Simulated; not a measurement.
# Rb4Fe4O4, PBE +U: a self-consistent calculation at fixed positions

Program: an electronic-structure code (development build), plane waves with its own PAW datasets. The cell is a known structure type with other elements put in, at an estimated volume. It was generated, and needn't be a real material.

## Input

Lengths are in Å, energies in eV and positions fractional. Keys for the starting density, mixing and convergence are left out.

```yaml
crystal:
  lattice:
    - [0.0, 0.0, 5.74942376]
    - [4.73016299, -4.73016299, 2.87471238]
    - [4.73016299, 4.73016299, -2.87471238]
  atoms:
    - { symbol: Rb, position: [0.25, 0.18, 0.18], spin: 0.0 }
    - { symbol: Rb, position: [0.57, 0.18, 0.82], spin: 0.0 }
    - { symbol: Rb, position: [0.25, 0.82, 0.82], spin: 0.0 }
    - { symbol: Rb, position: [0.93, 0.82, 0.18], spin: 0.0 }
    - { symbol: Fe, position: [0.897, 0.203, 0.497], spin: 4.0 }
    - { symbol: Fe, position: [0.9, 0.497, 0.797], spin: -4.0 }
    - { symbol: Fe, position: [0.603, 0.797, 0.503], spin: 4.0 }
    - { symbol: Fe, position: [0.6, 0.503, 0.203], spin: -4.0 }
    - { symbol: O, position: [0.75, 0.18, 0.18], spin: 0.0 }
    - { symbol: O, position: [0.07, 0.18, 0.82], spin: 0.0 }
    - { symbol: O, position: [0.75, 0.82, 0.82], spin: 0.0 }
    - { symbol: O, position: [0.43, 0.82, 0.18], spin: 0.0 }
kpoints:
  mp_grid: { grid: [4, 3, 3], shift: [0.5, 0.5, 0.5] }
magnetization:
  spin_polarized: true
scf:
  occupations: { method: gaussian, width: 0.0345 }
hamiltonian:
  pseudopotentials: { kind: paw }
  xc: pbe
  hubbard: { projectors: atomic, sites: [{ species: Fe, l: d, u_eff: 6.0 }] }
basis:
  ecutwfc: 420
```

## Result

- Free energy: -33248.9820 eV per cell, -2770.7485 eV per atom (its zero depends on the PAW datasets)
- Energy extrapolated to zero smearing: -33248.9820 eV per cell
- Valence electrons: 124
- k-points at the start of the run: 18
- Spin: collinear
- Total spin moment of the cell: about 0.0 μB

Electrons near each atom are the smooth valence density's integral over a sphere (radii in Å: Rb 1.40, Fe 1.40, O 0.95). The spheres may overlap, only waves up to 11 Å⁻¹ are summed, and the values aren't ionic charges. The spin moments are the program's own, from other spheres that don't overlap.

| Atom | Electrons | Spin moment, μB |
|---|---|---|
| Rb 1 | 7.60 | 0.00 |
| Rb 2 | 7.61 | 0.00 |
| Rb 3 | 7.60 | 0.00 |
| Rb 4 | 7.61 | 0.00 |
| Fe 5 | 15.15 | 2.80 |
| Fe 6 | 15.15 | -2.80 |
| Fe 7 | 15.15 | 2.80 |
| Fe 8 | 15.15 | -2.80 |
| O 9 | 5.59 | 0.00 |
| O 10 | 5.59 | 0.00 |
| O 11 | 5.59 | 0.00 |
| O 12 | 5.59 | 0.00 |

Long-wave Fourier components of the smooth valence density, as its integral over the cell times exp(-iG·r), in electrons:

| h k l | d, Å | Re | Im |
|---|---|---|---|
| 0 1 0 | 6.689 | 1.75 | 0.00 |
| 0 0 1 | 6.689 | 1.75 | 0.00 |
| 1 1 -1 | 4.913 | 0.00 | 31.9 |
| 1 0 0 | 4.913 | 0.00 | 31.9 |
| 1 1 0 | 4.913 | 0.00 | -31.9 |
| 1 0 -1 | 4.913 | 0.00 | -31.9 |
| 0 1 -1 | 4.730 | -7.31 | 0.00 |
| 0 1 1 | 4.730 | -7.31 | 0.00 |
| 1 1 -2 | 3.408 | 0.00 | 7.87 |
| 1 2 -1 | 3.408 | 0.00 | 8.83 |
| 1 -1 0 | 3.408 | 0.00 | 8.77 |
| 1 0 1 | 3.408 | 0.00 | 7.81 |
| 1 2 0 | 3.408 | 0.00 | -7.86 |
| 1 0 -2 | 3.408 | 0.00 | -8.81 |

This state isn't known to be the ground state.
